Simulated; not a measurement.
# BaNiY2O5, a composed functional: a self-consistent calculation at fixed positions

Program: an electronic-structure code (development build), plane waves with its own PAW datasets. The cell matches entry 2002505 of the Crystallography Open Database, at 0.983 times its volume per atom.

## Input

Lengths are in Å, energies in eV and positions fractional. Keys for the starting density, mixing and convergence are left out.

```yaml
crystal:
  lattice:
    - [0.0, 5.729762, 0.0]
    - [3.739114, 0.0, 0.0]
    - [1.869557, 2.864881, -5.625422]
  atoms:
    - { symbol: Ba, position: [0.0, 0.0, 0.0] }
    - { symbol: Ni, position: [0.5, 0.5, 0.0] }
    - { symbol: "Y", position: [0.7025, 0.2025, 0.595] }
    - { symbol: "Y", position: [0.2975, 0.7975, 0.405] }
    - { symbol: O, position: [0.111, 0.3512, 0.2976] }
    - { symbol: O, position: [0.5914, 0.3512, 0.2976] }
    - { symbol: O, position: [0.889, 0.6488, 0.7024] }
    - { symbol: O, position: [0.4086, 0.6488, 0.7024] }
    - { symbol: O, position: [0.5, 0.0, 0.0] }
kpoints:
  mp_grid: { grid: [4, 5, 3], shift: [0.0, 0.0, 0.5] }
magnetization:
  spin_polarized: false
scf:
  occupations: { method: fermi_dirac }
  lower_state_search: "off"
hamiltonian:
  pseudopotentials: { kind: paw }
  xc: { exchange: { slater: 0.85, rpbe: 0.15 }, correlation: lyp }
basis:
  ecutwfc: 420
```

## Result

- Free energy: -21722.8194 eV per cell, -2413.6466 eV per atom (its zero depends on the PAW datasets)
- Energy extrapolated to zero smearing: -21722.7378 eV per cell
- Valence electrons: 80
- k-points at the start of the run: 31
- Spin: not polarised

Electrons near each atom are the smooth valence density's integral over a sphere (radii in Å: Ba 1.40, Ni 1.38, Y 1.40, O 0.95). The spheres may overlap, only waves up to 11 Å⁻¹ are summed, and the values aren't ionic charges.

| Atom | Electrons |
|---|---|
| Ba 1 | 7.35 |
| Ni 2 | 18.21 |
| Y 3 | 9.11 |
| Y 4 | 9.11 |
| O 5 | 5.63 |
| O 6 | 5.63 |
| O 7 | 5.63 |
| O 8 | 5.63 |
| O 9 | 5.75 |

Long-wave Fourier components of the smooth valence density, as its integral over the cell times exp(-iG·r), in electrons:

| h k l | d, Å | Re | Im |
|---|---|---|---|
| 0 0 1 | 5.625 | 8.34 | 0.00 |
| 1 0 0 | 5.106 | -20.6 | 0.00 |
| 1 0 1 | 5.106 | -20.6 | 0.00 |
| 0 1 0 | 3.548 | -13.2 | 0.00 |
| 0 1 1 | 3.548 | -13.2 | 0.00 |
| 1 0 2 | 3.138 | -4.92 | 0.00 |
| 1 0 -1 | 3.138 | -4.92 | 0.00 |
| 1 1 1 | 3.131 | 2.79 | 0.00 |
| 1 -1 0 | 3.131 | 2.79 | 0.00 |
| 2 0 1 | 2.865 | 13.2 | 0.00 |
| 0 0 2 | 2.813 | 9.77 | 0.00 |
| 1 1 0 | 2.736 | 19.1 | 0.00 |
| 1 1 2 | 2.736 | 19.1 | 0.00 |
| 1 -1 1 | 2.736 | 19.1 | 0.00 |

This state isn't known to be the ground state.
